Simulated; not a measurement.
# ScSnPd2, a composed functional: a self-consistent calculation at fixed positions

Program: an electronic-structure code (development build), plane waves with its own PAW datasets. The cell is a known structure type with other elements put in, at an estimated volume. It was generated, and needn't be a real material.

## Input

Lengths are in Å, energies in eV and positions fractional. Keys for the starting density, mixing and convergence are left out.

```yaml
crystal:
  lattice:
    - [0.0, 3.27538986, 3.27538986]
    - [3.27538986, 0.0, 3.27538986]
    - [3.27538986, 3.27538986, 0.0]
  atoms:
    - { symbol: Sc, position: [0.5, 0.5, 0.5] }
    - { symbol: Sn, position: [0.0, 0.0, 0.0] }
    - { symbol: Pd, position: [0.25, 0.25, 0.25] }
    - { symbol: Pd, position: [0.75, 0.75, 0.75] }
kpoints:
  mp_grid: { grid: [5, 5, 5], shift: [0.0, 0.0, 0.0] }
magnetization:
  spin_polarized: false
scf:
  occupations: { method: gaussian, width: 0.2886 }
  lower_state_search: "off"
hamiltonian:
  pseudopotentials: { kind: paw }
  xc: { exchange: { b88: 0.36, pbe: 0.64 }, correlation: lyp }
basis:
  ecutwfc: 420
```

## Result

- Free energy: -22121.8337 eV per cell, -5530.4584 eV per atom (its zero depends on the PAW datasets)
- Energy extrapolated to zero smearing: -22121.7871 eV per cell
- Valence electrons: 61
- k-points at the start of the run: 10
- Spin: not polarised

Electrons near each atom are the smooth valence density's integral over a sphere (radii in Å: Sc 1.40, Sn 1.40, Pd 1.40). The spheres may overlap, only waves up to 11 Å⁻¹ are summed, and the values aren't ionic charges.

| Atom | Electrons |
|---|---|
| Sc 1 | 9.61 |
| Sn 2 | 12.41 |
| Pd 3 | 17.43 |
| Pd 4 | 17.43 |

Long-wave Fourier components of the smooth valence density, as its integral over the cell times exp(-iG·r), in electrons:

| h k l | d, Å | Re | Im |
|---|---|---|---|
| 0 0 1 | 3.782 | 2.20 | 0.00 |
| 0 1 0 | 3.782 | 2.20 | 0.00 |
| 1 0 0 | 3.782 | 2.20 | 0.00 |
| 1 1 1 | 3.782 | 2.20 | 0.00 |
| 0 1 1 | 3.275 | -9.41 | 0.00 |
| 1 0 1 | 3.275 | -9.41 | 0.00 |
| 1 1 0 | 3.275 | -9.41 | 0.00 |
| 1 1 2 | 2.316 | 29.2 | 0.00 |
| 1 -1 0 | 2.316 | 29.2 | 0.00 |
| 0 1 -1 | 2.316 | 29.2 | 0.00 |
| 1 0 -1 | 2.316 | 29.2 | 0.00 |
| 1 2 1 | 2.316 | 29.2 | 0.00 |
| 2 1 1 | 2.316 | 29.2 | 0.00 |
| 0 2 1 | 1.975 | 1.12 | 0.00 |

This state isn't known to be the ground state.
